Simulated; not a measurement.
# Rb2Sr2Cu2S6, PBE: a self-consistent calculation at fixed positions

Program: an electronic-structure code (development build), plane waves with its own PAW datasets. The cell is a known structure type with other elements put in, then strained and with its atoms displaced. It was generated, and needn't be a real material.

## Input

Lengths are in Å, energies in eV and positions fractional. Keys for the starting density, mixing and convergence are left out.

```yaml
crystal:
  lattice:
    - [4.00044, -0.025987, -0.025786]
    - [2.047129, -7.209438, -0.027148]
    - [0.066564, -0.020386, -10.345724]
  atoms:
    - { symbol: Rb, position: [0.732177, 0.518732, 0.749066] }
    - { symbol: Rb, position: [0.241078, 0.484428, 0.253351] }
    - { symbol: Sr, position: [0.002714, 0.997944, 0.002195] }
    - { symbol: Sr, position: [0.01369, 0.994706, 0.499493] }
    - { symbol: Cu, position: [0.453543, 0.065475, 0.748418] }
    - { symbol: Cu, position: [0.531427, 0.923321, 0.245394] }
    - { symbol: S, position: [0.054852, 0.873676, 0.749985] }
    - { symbol: S, position: [0.925127, 0.117643, 0.248201] }
    - { symbol: S, position: [0.36758, 0.244943, 0.941448] }
    - { symbol: S, position: [0.627368, 0.765274, 0.444495] }
    - { symbol: S, position: [0.610366, 0.759402, 0.062737] }
    - { symbol: S, position: [0.376006, 0.245776, 0.559721] }
kpoints:
  mp_grid: { grid: [5, 3, 2], shift: [0.0, 0.0, 0.0] }
magnetization:
  spin_polarized: false
scf:
  occupations: { method: fermi_dirac }
  lower_state_search: "off"
hamiltonian:
  pseudopotentials: { kind: paw }
  xc: pbe
basis:
  ecutwfc: 420
```

## Result

- Free energy: -32295.2350 eV per cell, -2691.2696 eV per atom (its zero depends on the PAW datasets)
- Energy extrapolated to zero smearing: -32295.0159 eV per cell
- Valence electrons: 112
- k-points at the start of the run: 16
- Spin: not polarised

Electrons near each atom are the smooth valence density's integral over a sphere (radii in Å: Rb 1.40, Sr 1.40, Cu 1.40, S 1.32). The spheres may overlap, only waves up to 11 Å⁻¹ are summed, and the values aren't ionic charges.

| Atom | Electrons |
|---|---|
| Rb 1 | 7.47 |
| Rb 2 | 7.47 |
| Sr 3 | 8.31 |
| Sr 4 | 8.32 |
| Cu 5 | 18.50 |
| Cu 6 | 18.61 |
| S 7 | 5.33 |
| S 8 | 5.33 |
| S 9 | 5.25 |
| S 10 | 5.31 |
| S 11 | 5.32 |
| S 12 | 5.25 |

Long-wave Fourier components of the smooth valence density, as its integral over the cell times exp(-iG·r), in electrons:

| h k l | d, Å | Re | Im |
|---|---|---|---|
| 0 0 1 | 10.345 | 0.11 | -0.14 |
| 0 1 0 | 7.196 | 42.9 | 1.86 |
| 0 1 1 | 5.918 | 14.3 | 0.08 |
| 0 1 -1 | 5.897 | -13.6 | -0.03 |
| 0 0 2 | 5.173 | -28.2 | -1.75 |
| 0 1 2 | 4.208 | -9.56 | -2.45 |
| 0 1 -2 | 4.192 | -10.6 | 0.41 |
| 1 1 0 | 3.867 | -23.9 | -2.40 |
| 1 0 0 | 3.841 | -22.9 | -1.98 |
| 1 1 1 | 3.638 | -1.85 | -0.49 |
| 1 0 1 | 3.614 | 3.27 | -0.12 |
| 1 1 -1 | 3.606 | 1.86 | -0.28 |
| 0 2 0 | 3.598 | 27.3 | 2.38 |
| 1 0 -1 | 3.588 | -3.89 | 0.52 |

This state isn't known to be the ground state.
